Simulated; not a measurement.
# S2I2Cu2O8, PBE: a self-consistent calculation at fixed positions

Program: an electronic-structure code (development build), plane waves with its own PAW datasets. The cell is a known structure type with other elements put in, then strained and with its atoms displaced. It was generated, and needn't be a real material.

## Input

Lengths are in Å, energies in eV and positions fractional. Keys for the starting density, mixing and convergence are left out.

```yaml
crystal:
  lattice:
    - [3.28613, 5.205209, 0.065385]
    - [3.395855, -5.276882, 0.0366]
    - [-0.114277, -0.021069, -7.462912]
  atoms:
    - { symbol: S, position: [0.362991, 0.641721, 0.285172] }
    - { symbol: S, position: [0.619508, 0.355918, 0.741986] }
    - { symbol: I, position: [0.981212, 0.006165, 0.483612] }
    - { symbol: I, position: [0.003417, 0.992626, 0.992654] }
    - { symbol: Cu, position: [0.681337, 0.315301, 0.242882] }
    - { symbol: Cu, position: [0.296711, 0.703447, 0.746814] }
    - { symbol: O, position: [0.717463, 0.772251, 0.276995] }
    - { symbol: O, position: [0.305338, 0.246123, 0.759557] }
    - { symbol: O, position: [0.745218, 0.715639, 0.742126] }
    - { symbol: O, position: [0.233346, 0.296343, 0.241378] }
    - { symbol: O, position: [0.23569, 0.754997, 0.460525] }
    - { symbol: O, position: [0.763875, 0.259759, 0.95684] }
    - { symbol: O, position: [0.770289, 0.233131, 0.553338] }
    - { symbol: O, position: [0.26836, 0.762661, 0.035288] }
kpoints:
  mp_grid: { grid: [3, 3, 3], shift: [0.0, 0.0, 0.0] }
magnetization:
  spin_polarized: false
scf:
  occupations: { method: fermi_dirac, width: 0.145 }
  lower_state_search: "off"
hamiltonian:
  pseudopotentials: { kind: paw }
  xc: pbe
basis:
  ecutwfc: 420
```

## Result

- Free energy: -34594.7422 eV per cell, -2471.0530 eV per atom (its zero depends on the PAW datasets)
- Energy extrapolated to zero smearing: -34594.4409 eV per cell
- Valence electrons: 132
- k-points at the start of the run: 14
- Spin: not polarised

Electrons near each atom are the smooth valence density's integral over a sphere (radii in Å: S 1.32, I 1.40, Cu 1.40, O 0.95). The spheres may overlap, only waves up to 11 Å⁻¹ are summed, and the values aren't ionic charges.

| Atom | Electrons |
|---|---|
| S 1 | 5.19 |
| S 2 | 5.29 |
| I 3 | 14.73 |
| I 4 | 14.70 |
| Cu 5 | 17.78 |
| Cu 6 | 17.86 |
| O 7 | 5.43 |
| O 8 | 5.49 |
| O 9 | 5.36 |
| O 10 | 5.38 |
| O 11 | 5.48 |
| O 12 | 5.36 |
| O 13 | 5.39 |
| O 14 | 5.33 |

Long-wave Fourier components of the smooth valence density, as its integral over the cell times exp(-iG·r), in electrons:

| h k l | d, Å | Re | Im |
|---|---|---|---|
| 0 0 1 | 7.460 | -1.16 | 0.12 |
| 0 1 0 | 5.687 | 9.82 | 0.84 |
| 1 0 0 | 5.579 | 8.19 | 0.43 |
| 1 -1 0 | 5.240 | -0.63 | -0.23 |
| 0 1 -1 | 4.574 | 19.2 | -3.03 |
| 1 0 -1 | 4.531 | -20.0 | -1.90 |
| 0 1 1 | 4.474 | -19.6 | -1.34 |
| 1 0 1 | 4.407 | 19.0 | -1.94 |
| 1 -1 -1 | 4.300 | 7.15 | -1.16 |
| 1 -1 1 | 4.276 | -8.60 | -7.98 |
| 0 0 2 | 3.730 | -16.5 | 3.33 |
| 1 1 0 | 3.339 | 57.4 | 1.26 |
| 0 1 -2 | 3.152 | 38.9 | -2.66 |
| 1 0 -2 | 3.143 | 35.6 | -1.87 |

This state isn't known to be the ground state.
